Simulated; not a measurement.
# I2O2Br2, r2SCAN: a self-consistent calculation at fixed positions

Program: an electronic-structure code (development build), plane waves with its own PAW datasets. The cell is a known structure type with other elements put in, then strained and with its atoms displaced. It was generated, and needn't be a real material.

## Input

Lengths are in Å, energies in eV and positions fractional. Keys for the starting density, mixing and convergence are left out.

```yaml
crystal:
  lattice:
    - [4.156568, -0.004602, 0.006797]
    - [-0.003989, 3.560778, -0.008884]
    - [0.01351, -0.020375, 8.210208]
  atoms:
    - { symbol: I, position: [0.999939, 0.494904, 0.119398] }
    - { symbol: I, position: [0.491675, 0.995748, 0.879839] }
    - { symbol: O, position: [0.007698, 1.3e-05, 0.967568] }
    - { symbol: O, position: [0.49548, 0.502521, 0.026289] }
    - { symbol: Br, position: [0.010547, 0.011061, 0.343724] }
    - { symbol: Br, position: [0.501567, 0.500152, 0.65547] }
kpoints:
  mp_grid: { grid: [4, 5, 3], shift: [0.5, 0.5, 0.0] }
magnetization:
  spin_polarized: false
scf:
  occupations: { method: gaussian, width: 0.2653 }
  lower_state_search: "off"
hamiltonian:
  pseudopotentials: { kind: paw }
  xc: r2scan
basis:
  ecutwfc: 500
```

## Result

- Free energy: -21766.6434 eV per cell, -3627.7739 eV per atom (its zero depends on the PAW datasets)
- Energy extrapolated to zero smearing: -21766.5952 eV per cell
- Valence electrons: 60
- k-points at the start of the run: 30
- Spin: not polarised

Electrons near each atom are the smooth valence density's integral over a sphere (radii in Å: I 1.40, O 0.95, Br 1.40). The spheres may overlap, only waves up to 11 Å⁻¹ are summed, and the values aren't ionic charges.

| Atom | Electrons |
|---|---|
| I 1 | 15.27 |
| I 2 | 15.29 |
| O 3 | 5.73 |
| O 4 | 5.74 |
| Br 5 | 6.21 |
| Br 6 | 6.21 |

Long-wave Fourier components of the smooth valence density, as its integral over the cell times exp(-iG·r), in electrons:

| h k l | d, Å | Re | Im |
|---|---|---|---|
| 0 0 1 | 8.210 | 27.0 | 0.25 |
| 1 0 0 | 4.157 | 0.00 | -1.27 |
| 0 0 2 | 4.105 | 7.77 | 0.34 |
| 1 0 1 | 3.713 | 0.25 | -21.2 |
| 1 0 -1 | 3.704 | -0.17 | 19.8 |
| 0 1 0 | 3.561 | -0.03 | -0.24 |
| 0 1 -1 | 3.273 | 0.54 | -10.7 |
| 0 1 1 | 3.261 | -0.66 | 11.0 |
| 1 0 2 | 2.925 | 0.69 | -11.6 |
| 1 0 -2 | 2.916 | -0.79 | 11.1 |
| 0 0 3 | 2.737 | 0.04 | 0.35 |
| 1 -1 0 | 2.707 | -5.45 | 0.02 |
| 1 1 0 | 2.701 | -5.44 | -1.49 |
| 0 1 -2 | 2.696 | 0.12 | -25.3 |

This state isn't known to be the ground state.
